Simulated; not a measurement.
# Si4Se, Hartree-Fock: a self-consistent calculation at fixed positions

Program: an electronic-structure code (development build), plane waves with its own PAW datasets. The cell is a known structure type with other elements put in, at an estimated volume. It was generated, and needn't be a real material.

## Input

Lengths are in Å, energies in eV and positions fractional. Keys for the starting density, mixing and convergence are left out.

```yaml
crystal:
  lattice:
    - [0.0, 4.33201, 4.33201]
    - [4.33201, 0.0, 4.33201]
    - [4.33201, 4.33201, 0.0]
  atoms:
    - { symbol: Si, position: [0.12, 0.12, 0.12] }
    - { symbol: Si, position: [0.64, 0.12, 0.12] }
    - { symbol: Si, position: [0.12, 0.12, 0.64] }
    - { symbol: Si, position: [0.12, 0.64, 0.12] }
    - { symbol: Se, position: [0.0, 0.0, 0.0] }
kpoints:
  mp_grid: { grid: [2, 2, 2], shift: [0, 0, 0] }
magnetization:
  spin_polarized: false
scf:
  occupations: { method: fermi_dirac }
hamiltonian:
  pseudopotentials: { kind: paw }
  xc: hf
basis:
  ecutwfc: 420
```

## Result

The hybrid ran on the mesh above. Its free energy and density were then corrected to a 4×4×4 mesh, by adding the change that a PBE run showed between the two meshes.

- Free energy: -7898.0527 eV per cell, -1579.6105 eV per atom (its zero depends on the PAW datasets)
- Valence electrons: 32
- k-points at the start of the run: 3
- Spin: not polarised

Electrons near each atom are the smooth valence density's integral over a sphere (radii in Å: Si 1.40, Se 1.40). The spheres may overlap, only waves up to 11 Å⁻¹ are summed, and the values aren't ionic charges.

| Atom | Electrons |
|---|---|
| Si 1 | 4.08 |
| Si 2 | 4.08 |
| Si 3 | 4.08 |
| Si 4 | 4.08 |
| Se 5 | 17.34 |

Long-wave Fourier components of the smooth valence density, as its integral over the cell times exp(-iG·r), in electrons:

| h k l | d, Å | Re | Im |
|---|---|---|---|
| 0 0 1 | 5.002 | 17.3 | -3.11 |
| 0 1 0 | 5.002 | 17.3 | -3.11 |
| 1 0 0 | 5.002 | 17.3 | -3.11 |
| 1 1 1 | 5.002 | 17.3 | 3.11 |
| 0 1 1 | 4.332 | 13.6 | 0.00 |
| 1 0 1 | 4.332 | 13.6 | 0.00 |
| 1 1 0 | 4.332 | 13.6 | 0.00 |
| 0 1 -1 | 3.063 | 11.1 | 0.00 |
| 1 0 -1 | 3.063 | 11.1 | 0.00 |
| 1 1 2 | 3.063 | 11.1 | 0.00 |
| 1 2 1 | 3.063 | 11.1 | 0.00 |
| 1 -1 0 | 3.063 | 11.1 | 0.00 |
| 2 1 1 | 3.063 | 11.1 | 0.00 |
| 0 1 2 | 2.612 | 9.22 | -0.92 |

A later search on this cell and these settings reached a state 79 meV per atom lower, so the state above isn't the ground state.
